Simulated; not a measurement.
# TmInNi4, r2SCAN: a self-consistent calculation at fixed positions

Program: an electronic-structure code (development build), plane waves with its own PAW datasets. The cell is strained, with displaced atoms. It was generated, and needn't be a real material.

## Input

Lengths are in Å, energies in eV and positions fractional. Keys for the starting density, mixing and convergence are left out.

```yaml
crystal:
  lattice:
    - [-0.004478, 3.442205, 3.43278]
    - [3.432476, 0.003223, 3.425079]
    - [3.446098, 3.448126, -0.010399]
  atoms:
    - { symbol: Tm, position: [0.769436, 0.748388, 0.752585] }
    - { symbol: In, position: [0.003876, 0.935071, 0.043891] }
    - { symbol: Ni, position: [0.366224, 0.40759, 0.388736] }
    - { symbol: Ni, position: [0.879984, 0.395968, 0.341871] }
    - { symbol: Ni, position: [0.401352, 0.422292, 0.827821] }
    - { symbol: Ni, position: [0.402986, 0.872255, 0.338193] }
kpoints:
  mp_grid: { grid: [5, 5, 5], shift: [0.0, 0.5, 0.0] }
magnetization:
  spin_polarized: false
scf:
  occupations: { method: fermi_dirac }
  lower_state_search: standard
hamiltonian:
  pseudopotentials: { kind: paw }
  xc: r2scan
basis:
  ecutwfc: 500
```

## Result

- Free energy: -41915.8043 eV per cell, -6985.9674 eV per atom (its zero depends on the PAW datasets)
- Energy extrapolated to zero smearing: -41915.5924 eV per cell
- Valence electrons: 108
- k-points at the start of the run: 63
- Spin: not polarised

Electrons near each atom are the smooth valence density's integral over a sphere (radii in Å: Tm 1.40, In 1.40, Ni 1.38). The spheres may overlap, only waves up to 11 Å⁻¹ are summed, and the values aren't ionic charges.

| Atom | Electrons |
|---|---|
| Tm 1 | 21.18 |
| In 2 | 11.80 |
| Ni 3 | 18.05 |
| Ni 4 | 18.08 |
| Ni 5 | 18.04 |
| Ni 6 | 18.10 |

Long-wave Fourier components of the smooth valence density, as its integral over the cell times exp(-iG·r), in electrons:

| h k l | d, Å | Re | Im |
|---|---|---|---|
| 0 0 1 | 3.983 | -11.6 | -6.52 |
| 1 0 0 | 3.974 | -12.5 | -0.74 |
| 1 1 1 | 3.967 | -16.8 | 2.70 |
| 0 1 0 | 3.962 | -19.4 | 8.01 |
| 1 0 1 | 3.443 | -4.64 | 0.17 |
| 0 1 1 | 3.442 | -1.96 | 1.02 |
| 1 1 0 | 3.434 | -5.04 | 3.74 |
| 1 1 2 | 2.438 | 19.4 | 5.95 |
| 1 0 -1 | 2.437 | 20.0 | 5.27 |
| 0 1 -1 | 2.433 | 20.0 | 8.08 |
| 1 -1 0 | 2.431 | 18.9 | 1.48 |
| 2 1 1 | 2.431 | 18.8 | -6.06 |
| 1 2 1 | 2.425 | 18.7 | -1.01 |
| 0 1 2 | 2.080 | 17.7 | -29.7 |

This state isn't known to be the ground state.
